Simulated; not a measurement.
# Na2Cr2S4, r2SCAN: a self-consistent calculation at fixed positions

Program: an electronic-structure code (development build), plane waves with its own PAW datasets. The cell matches entry 9012109 of the Crystallography Open Database, at 0.981 times its volume per atom.

## Input

Lengths are in Å, energies in eV and positions fractional. Keys for the starting density, mixing and convergence are left out.

```yaml
crystal:
  lattice:
    - [1.76555694, -1.01933792, 12.90952745]
    - [-1.76555694, 1.01934786, 6.45476372]
    - [1.76555694, 3.05803364, 0.0]
  atoms:
    - { symbol: Na, position: [0.0, 0.5, 0.5] }
    - { symbol: Na, position: [0.5, 0.5, 0.0] }
    - { symbol: Cr, position: [0.0, 0.0, 0.0] }
    - { symbol: Cr, position: [0.5, 0.0, 0.5] }
    - { symbol: S, position: [0.2662, 0.2662, 0.0] }
    - { symbol: S, position: [0.7662, 0.2662, 0.5] }
    - { symbol: S, position: [0.2338, 0.7338, 0.5] }
    - { symbol: S, position: [0.7338, 0.7338, 0.0] }
kpoints:
  mp_grid: { grid: [3, 6, 5], shift: [0.5, 0.5, 0.0] }
magnetization:
  spin_polarized: true
scf:
  occupations: { method: gaussian, width: 0.1418 }
hamiltonian:
  pseudopotentials: { kind: paw }
  xc: r2scan
basis:
  ecutwfc: 500
```

## Result

- Free energy: -13376.0370 eV per cell, -1672.0046 eV per atom (its zero depends on the PAW datasets)
- Energy extrapolated to zero smearing: -13376.0370 eV per cell
- Valence electrons: 70
- k-points at the start of the run: 27
- Spin: collinear
- Total spin moment of the cell: about 6.0 μB

Electrons near each atom are the smooth valence density's integral over a sphere (radii in Å: Na 1.40, Cr 1.40, S 1.32). The spheres may overlap, only waves up to 11 Å⁻¹ are summed, and the values aren't ionic charges. The spin moments are the program's own, from other spheres that don't overlap.

| Atom | Electrons | Spin moment, μB |
|---|---|---|
| Na 1 | 8.33 | 0.00 |
| Na 2 | 8.33 | 0.00 |
| Cr 3 | 13.36 | 2.79 |
| Cr 4 | 13.36 | 2.79 |
| S 5 | 5.49 | -0.05 |
| S 6 | 5.49 | -0.05 |
| S 7 | 5.49 | -0.05 |
| S 8 | 5.49 | -0.05 |

Long-wave Fourier components of the smooth valence density, as its integral over the cell times exp(-iG·r), in electrons:

| h k l | d, Å | Re | Im |
|---|---|---|---|
| 2 1 0 | 6.455 | 14.9 | 0.00 |
| 4 2 0 | 3.227 | 23.3 | 0.00 |
| 0 1 0 | 3.021 | 4.31 | 0.00 |
| 1 0 1 | 3.021 | 4.31 | 0.00 |
| 1 0 -1 | 3.021 | 4.31 | 0.00 |
| 1 1 1 | 2.916 | 21.5 | 0.00 |
| 1 1 -1 | 2.916 | 21.5 | 0.00 |
| 2 0 0 | 2.916 | 21.5 | 0.00 |
| 2 2 0 | 2.585 | 36.5 | 0.00 |
| 3 1 1 | 2.585 | 36.5 | 0.00 |
| 3 1 -1 | 2.585 | 36.5 | 0.00 |
| 3 2 1 | 2.400 | 0.67 | 0.00 |
| 3 2 -1 | 2.400 | 0.67 | 0.00 |
| 4 1 0 | 2.400 | 0.67 | 0.00 |

This state isn't known to be the ground state.
